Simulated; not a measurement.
# S4Al2Cu2, r2SCAN: a self-consistent calculation at fixed positions

Program: an electronic-structure code (development build), plane waves with its own PAW datasets. The cell matches entry 1542201 of the Crystallography Open Database, at 1.019 times its volume per atom.

## Input

Lengths are in Å, energies in eV and positions fractional. Keys for the starting density, mixing and convergence are left out.

```yaml
crystal:
  lattice:
    - [-2.6728863, 2.6728863, 5.2431241]
    - [2.6728863, -2.6728863, 5.2431241]
    - [2.6728863, 2.6728863, -5.2431241]
  atoms:
    - { symbol: S, position: [0.375, 0.395, 0.52] }
    - { symbol: S, position: [0.605, 0.125, 0.98] }
    - { symbol: S, position: [0.875, 0.855, 0.48] }
    - { symbol: S, position: [0.145, 0.625, 0.02] }
    - { symbol: Al, position: [0.5, 0.5, 0.0] }
    - { symbol: Al, position: [0.25, 0.75, 0.5] }
    - { symbol: Cu, position: [0.0, 0.0, 0.0] }
    - { symbol: Cu, position: [0.75, 0.25, 0.5] }
kpoints:
  mp_grid: { grid: [4, 4, 5], shift: [0.5, 0.5, 0.0] }
magnetization:
  spin_polarized: false
scf:
  occupations: { method: gaussian, width: 0.035 }
  lower_state_search: "off"
hamiltonian:
  pseudopotentials: { kind: paw }
  xc: r2scan
total_charge: -2
basis:
  ecutwfc: 500
```

## Result

- Free energy: -17954.1420 eV per cell, -2244.2678 eV per atom (its zero depends on the PAW datasets)
- Energy extrapolated to zero smearing: -17954.1403 eV per cell
- Valence electrons: 70
- k-points at the start of the run: 26
- Spin: not polarised

Electrons near each atom are the smooth valence density's integral over a sphere (radii in Å: S 1.32, Al 1.40, Cu 1.40). The spheres may overlap, only waves up to 11 Å⁻¹ are summed, and the values aren't ionic charges.

| Atom | Electrons |
|---|---|
| S 1 | 5.68 |
| S 2 | 5.68 |
| S 3 | 5.68 |
| S 4 | 5.68 |
| Al 5 | 2.76 |
| Al 6 | 2.76 |
| Cu 7 | 18.78 |
| Cu 8 | 18.78 |

Long-wave Fourier components of the smooth valence density, as its integral over the cell times exp(-iG·r), in electrons:

| h k l | d, Å | Re | Im |
|---|---|---|---|
| 0 1 0 | 4.763 | 14.6 | -14.6 |
| 0 1 -1 | 4.763 | 14.7 | 14.7 |
| 1 0 0 | 4.763 | 14.6 | 14.6 |
| 1 0 -1 | 4.763 | 14.7 | -14.7 |
| 0 2 -1 | 3.066 | 30.6 | -10.9 |
| 1 1 0 | 3.066 | 30.6 | 10.8 |
| 1 1 -2 | 3.066 | 30.6 | 10.8 |
| 2 0 -1 | 3.066 | 30.6 | -10.9 |
| 2 1 -2 | 2.925 | 14.5 | 14.5 |
| 1 2 -2 | 2.925 | 14.5 | -14.5 |
| 1 2 -1 | 2.925 | 14.5 | 14.5 |
| 2 1 -1 | 2.925 | 14.5 | -14.5 |
| 1 -1 1 | 2.673 | 19.7 | 0.00 |
| 1 -1 -1 | 2.673 | 19.7 | 0.00 |

This state isn't known to be the ground state.
